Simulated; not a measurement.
# Pb4Te2O10, r2SCAN: a self-consistent calculation at fixed positions

Program: an electronic-structure code (development build), plane waves with its own PAW datasets. The cell matches entry 9015570 of the Crystallography Open Database, at 1.007 times its volume per atom.

## Input

Lengths are in Å, energies in eV and positions fractional. Keys for the starting density, mixing and convergence are left out.

```yaml
crystal:
  lattice:
    - [-3.90364075, 2.86407798, 5.46088479]
    - [3.65006294, -2.86407798, 5.46088479]
    - [3.90364075, 2.86407798, -5.46088479]
  atoms:
    - { symbol: Pb, position: [0.34399, 0.68034, 0.34615] }
    - { symbol: Pb, position: [0.66581, 0.81966, 0.16365] }
    - { symbol: Pb, position: [0.65601, 0.31966, 0.65385] }
    - { symbol: Pb, position: [0.33419, 0.18034, 0.83635] }
    - { symbol: Te, position: [0.0, 0.0, 0.0] }
    - { symbol: Te, position: [0.0, 0.5, 0.5] }
    - { symbol: O, position: [0.239, 0.0143, 0.3699] }
    - { symbol: O, position: [0.3556, 0.4857, 0.7247] }
    - { symbol: O, position: [0.761, 0.9857, 0.6301] }
    - { symbol: O, position: [0.6444, 0.5143, 0.2753] }
    - { symbol: O, position: [0.7227, 0.8026, 0.8507] }
    - { symbol: O, position: [0.0481, 0.6974, 0.4201] }
    - { symbol: O, position: [0.2773, 0.1974, 0.1493] }
    - { symbol: O, position: [0.9519, 0.3026, 0.5799] }
    - { symbol: O, position: [0.1256, 0.75, 0.8756] }
    - { symbol: O, position: [0.8744, 0.25, 0.1244] }
kpoints:
  mp_grid: { grid: [4, 3, 4], shift: [0.0, 0.0, 0.0] }
magnetization:
  spin_polarized: false
scf:
  occupations: { method: cold, width: 0.2276 }
  lower_state_search: "off"
hamiltonian:
  pseudopotentials: { kind: paw }
  xc: r2scan
basis:
  ecutwfc: 500
```

## Result

- Free energy: -67352.9642 eV per cell, -4209.5603 eV per atom (its zero depends on the PAW datasets)
- Energy extrapolated to zero smearing: -67352.9642 eV per cell
- Valence electrons: 148
- k-points at the start of the run: 26
- Spin: not polarised

Electrons near each atom are the smooth valence density's integral over a sphere (radii in Å: Pb 1.40, Te 1.40, O 0.95). The spheres may overlap, only waves up to 11 Å⁻¹ are summed, and the values aren't ionic charges.

| Atom | Electrons |
|---|---|
| Pb 1 | 11.83 |
| Pb 2 | 11.83 |
| Pb 3 | 11.83 |
| Pb 4 | 11.83 |
| Te 5 | 15.17 |
| Te 6 | 15.17 |
| O 7 | 5.75 |
| O 8 | 5.75 |
| O 9 | 5.75 |
| O 10 | 5.75 |
| O 11 | 5.74 |
| O 12 | 5.74 |
| O 13 | 5.74 |
| O 14 | 5.74 |
| O 15 | 5.76 |
| O 16 | 5.76 |

Long-wave Fourier components of the smooth valence density, as the integral over the cell of the density times exp(-iG·r), in electrons:

| h k l | d, Å | Re | Im |
|---|---|---|---|
| 1 1 -1 | 5.461 | 23.9 | 0.00 |
| 0 1 -1 | 5.073 | 12.6 | 0.00 |
| 1 0 0 | 5.073 | 12.6 | 0.00 |
| 0 0 1 | 4.564 | -5.54 | 0.00 |
| 1 -1 0 | 4.564 | 5.54 | 0.00 |
| 1 -1 -1 | 3.776 | 27.0 | 0.00 |
| 1 1 -2 | 3.526 | 2.86 | 0.00 |
| 2 0 -1 | 3.526 | -2.86 | 0.00 |
| 1 1 0 | 3.478 | 1.93 | 0.00 |
| 0 2 -1 | 3.478 | -1.93 | 0.00 |
| 2 0 -2 | 3.140 | 38.7 | 0.00 |
| 0 2 0 | 3.072 | -6.35 | 0.00 |
| 1 2 -2 | 3.072 | 39.0 | 0.00 |
| 2 1 -1 | 3.072 | 39.0 | 0.00 |

This state isn't known to be the ground state.
